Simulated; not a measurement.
# Ca2Pb6, a composed functional: a self-consistent calculation at fixed positions

Program: an electronic-structure code (development build), plane waves with its own PAW datasets. The cell is strained, with displaced atoms. It was generated, and needn't be a real material.

## Input

Lengths are in Å, energies in eV and positions fractional. Keys for the starting density, mixing and convergence are left out.

```yaml
crystal:
  lattice:
    - [9.700336, -0.104668, 0.033331]
    - [-0.052334, 4.956526, 0.019768]
    - [0.016666, 0.019768, 4.912572]
  atoms:
    - { symbol: Ca, position: [0.030881, 0.006712, 0.987559] }
    - { symbol: Ca, position: [0.512823, 0.992967, 0.998491] }
    - { symbol: Pb, position: [0.014718, 0.531595, 0.550092] }
    - { symbol: Pb, position: [0.475501, 0.490318, 0.482526] }
    - { symbol: Pb, position: [0.254527, 0.95485, 0.519122] }
    - { symbol: Pb, position: [0.763556, 0.966468, 0.475578] }
    - { symbol: Pb, position: [0.269961, 0.528232, 0.968977] }
    - { symbol: Pb, position: [0.767037, 0.516482, 0.017804] }
kpoints:
  mp_grid: { grid: [2, 4, 4], shift: [0.5, 0.0, 0.5] }
magnetization:
  spin_polarized: false
scf:
  occupations: { method: fermi_dirac }
  lower_state_search: "off"
hamiltonian:
  pseudopotentials: { kind: paw }
  xc:
    exchange: { pbe: { weight: 1.0, kappa: 0.454, mu: 0.2559 } }
    correlation: { pbe: { weight: 1.0, beta: 0.0524 } }
basis:
  ecutwfc: 420
```

## Result

- Free energy: -75346.4809 eV per cell, -9418.3101 eV per atom (its zero depends on the PAW datasets)
- Energy extrapolated to zero smearing: -75346.4363 eV per cell
- Valence electrons: 104
- k-points at the start of the run: 16
- Spin: not polarised

Electrons near each atom are the smooth valence density's integral over a sphere (radii in Å: Ca 1.40, Pb 1.40). The spheres may overlap, only waves up to 11 Å⁻¹ are summed, and the values aren't ionic charges.

| Atom | Electrons |
|---|---|
| Ca 1 | 8.45 |
| Ca 2 | 8.42 |
| Pb 3 | 12.07 |
| Pb 4 | 12.06 |
| Pb 5 | 12.12 |
| Pb 6 | 12.03 |
| Pb 7 | 12.12 |
| Pb 8 | 12.03 |

Long-wave Fourier components of the smooth valence density, as its integral over the cell times exp(-iG·r), in electrons:

| h k l | d, Å | Re | Im |
|---|---|---|---|
| 1 0 0 | 9.698 | 0.46 | -4.25 |
| 0 1 0 | 4.956 | -6.55 | 9.82 |
| 0 0 1 | 4.912 | -5.81 | 3.36 |
| 2 0 0 | 4.849 | -6.88 | 4.53 |
| 1 -1 0 | 4.452 | -0.74 | -0.30 |
| 1 0 1 | 4.395 | 5.55 | 6.03 |
| 1 1 0 | 4.375 | 2.19 | 3.62 |
| 1 0 -1 | 4.370 | -6.54 | -2.35 |
| 2 -1 0 | 3.504 | -4.08 | -1.13 |
| 0 1 1 | 3.503 | -5.24 | -4.96 |
| 0 1 -1 | 3.475 | -3.67 | -0.76 |
| 2 0 1 | 3.463 | -3.05 | -0.62 |
| 2 0 -1 | 3.439 | -4.86 | -4.23 |
| 2 1 0 | 3.429 | -5.14 | -11.6 |

This state isn't known to be the ground state.
